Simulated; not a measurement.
# TlCs2F6Bi, a composed functional: a self-consistent calculation at fixed positions

Program: an electronic-structure code (development build), plane waves with its own PAW datasets. The cell is strained, with displaced atoms. It was generated, and needn't be a real material.

## Input

Lengths are in Å, energies in eV and positions fractional. Keys for the starting density, mixing and convergence are left out.

```yaml
crystal:
  lattice:
    - [0.051269, 5.261133, 5.001427]
    - [4.767852, 0.206287, 4.846408]
    - [4.919337, 5.257599, 0.054802]
  atoms:
    - { symbol: Tl, position: [0.521492, 0.485916, 0.499586] }
    - { symbol: Cs, position: [0.26378, 0.255379, 0.263007] }
    - { symbol: Cs, position: [0.739942, 0.752585, 0.758786] }
    - { symbol: F, position: [0.785586, 0.234776, 0.194573] }
    - { symbol: F, position: [0.233976, 0.782824, 0.22637] }
    - { symbol: F, position: [0.2299, 0.773618, 0.756153] }
    - { symbol: F, position: [0.775434, 0.222231, 0.773608] }
    - { symbol: F, position: [0.224489, 0.235093, 0.779724] }
    - { symbol: F, position: [0.764568, 0.776146, 0.222437] }
    - { symbol: Bi, position: [0.996905, 0.015865, 0.001545] }
kpoints:
  mp_grid: { grid: [3, 3, 3], shift: [0.5, 0.5, 0.0] }
magnetization:
  spin_polarized: false
scf:
  occupations: { method: fermi_dirac }
  lower_state_search: "off"
hamiltonian:
  pseudopotentials: { kind: paw }
  xc: { exchange: { rpw86: 0.78, slater: 0.22 }, correlation: lda }
basis:
  ecutwfc: 420
```

## Result

- Free energy: -40357.6066 eV per cell, -4035.7607 eV per atom (its zero depends on the PAW datasets)
- Energy extrapolated to zero smearing: -40357.6066 eV per cell
- Valence electrons: 88
- k-points at the start of the run: 14
- Spin: not polarised

Electrons near each atom are the smooth valence density's integral over a sphere (radii in Å: Tl 1.40, Cs 1.40, F 0.96, Bi 1.40). The spheres may overlap, only waves up to 11 Å⁻¹ are summed, and the values aren't ionic charges.

| Atom | Electrons |
|---|---|
| Tl 1 | 11.13 |
| Cs 2 | 6.65 |
| Cs 3 | 6.65 |
| F 4 | 6.76 |
| F 5 | 6.65 |
| F 6 | 6.67 |
| F 7 | 6.66 |
| F 8 | 6.69 |
| F 9 | 6.67 |
| Bi 10 | 12.74 |

Long-wave Fourier components of the smooth valence density, as its integral over the cell times exp(-iG·r), in electrons:

| h k l | d, Å | Re | Im |
|---|---|---|---|
| 1 1 1 | 5.827 | 6.57 | -0.55 |
| 1 0 0 | 5.756 | 6.23 | 1.46 |
| 0 0 1 | 5.754 | 8.09 | 0.30 |
| 0 1 0 | 5.522 | 7.04 | -2.09 |
| 1 0 1 | 5.149 | 23.3 | 1.85 |
| 1 1 0 | 4.893 | 23.1 | -2.46 |
| 0 1 1 | 4.814 | 23.4 | -1.52 |
| 2 1 1 | 3.624 | 13.7 | -2.10 |
| 1 1 2 | 3.592 | 14.4 | -4.87 |
| 0 1 -1 | 3.474 | 13.6 | -1.37 |
| 1 0 -1 | 3.470 | 14.2 | 0.97 |
| 1 -1 0 | 3.446 | 13.4 | 0.53 |
| 1 2 1 | 3.394 | 12.6 | -2.99 |
| 2 1 2 | 3.139 | -2.25 | 1.52 |

This state isn't known to be the ground state.
